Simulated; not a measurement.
# SrTl, r2SCAN: a self-consistent calculation at fixed positions

Program: an electronic-structure code (development build), plane waves with its own PAW datasets. The cell matches entry 1527197 of the Crystallography Open Database, at 1.003 times its volume per atom.

## Input

Lengths are in Å, energies in eV and positions fractional. Keys for the starting density, mixing and convergence are left out.

```yaml
crystal:
  lattice:
    - [4.04206, 0.0, 0.0]
    - [0.0, 4.04206, 0.0]
    - [0.0, 0.0, 4.04206]
  atoms:
    - { symbol: Sr, position: [0.0, 0.0, 0.0] }
    - { symbol: Tl, position: [0.5, 0.5, 0.5] }
kpoints:
  mp_grid: { grid: [5, 5, 5], shift: [0.5, 0.5, 0.5] }
magnetization:
  spin_polarized: false
scf:
  occupations: { method: fermi_dirac, width: 0.0272 }
  lower_state_search: "off"
hamiltonian:
  pseudopotentials: { kind: paw }
  xc: r2scan
basis:
  ecutwfc: 500
```

## Result

- Free energy: -15014.7424 eV per cell, -7507.3712 eV per atom (its zero depends on the PAW datasets)
- Energy extrapolated to zero smearing: -15014.7388 eV per cell
- Valence electrons: 23
- k-points at the start of the run: 10
- Spin: not polarised

Electrons near each atom are the smooth valence density's integral over a sphere (radii in Å: Sr 1.40, Tl 1.40). The spheres may overlap, only waves up to 11 Å⁻¹ are summed, and the values aren't ionic charges.

| Atom | Electrons |
|---|---|
| Sr 1 | 8.01 |
| Tl 2 | 11.33 |

Long-wave Fourier components of the smooth valence density, as its integral over the cell times exp(-iG·r), in electrons:

| h k l | d, Å | Re | Im |
|---|---|---|---|
| 0 0 1 | 4.042 | -2.91 | 0.00 |
| 0 1 0 | 4.042 | -2.91 | 0.00 |
| 1 0 0 | 4.042 | -2.91 | 0.00 |
| 0 1 1 | 2.858 | 10.8 | 0.00 |
| 0 1 -1 | 2.858 | 10.8 | 0.00 |
| 1 0 1 | 2.858 | 10.8 | 0.00 |
| 1 0 -1 | 2.858 | 10.8 | 0.00 |
| 1 1 0 | 2.858 | 10.8 | 0.00 |
| 1 -1 0 | 2.858 | 10.8 | 0.00 |
| 1 1 1 | 2.334 | -1.59 | 0.00 |
| 1 1 -1 | 2.334 | -1.59 | 0.00 |
| 1 -1 1 | 2.334 | -1.59 | 0.00 |
| 1 -1 -1 | 2.334 | -1.59 | 0.00 |
| 0 0 2 | 2.021 | 6.26 | 0.00 |

This state isn't known to be the ground state.
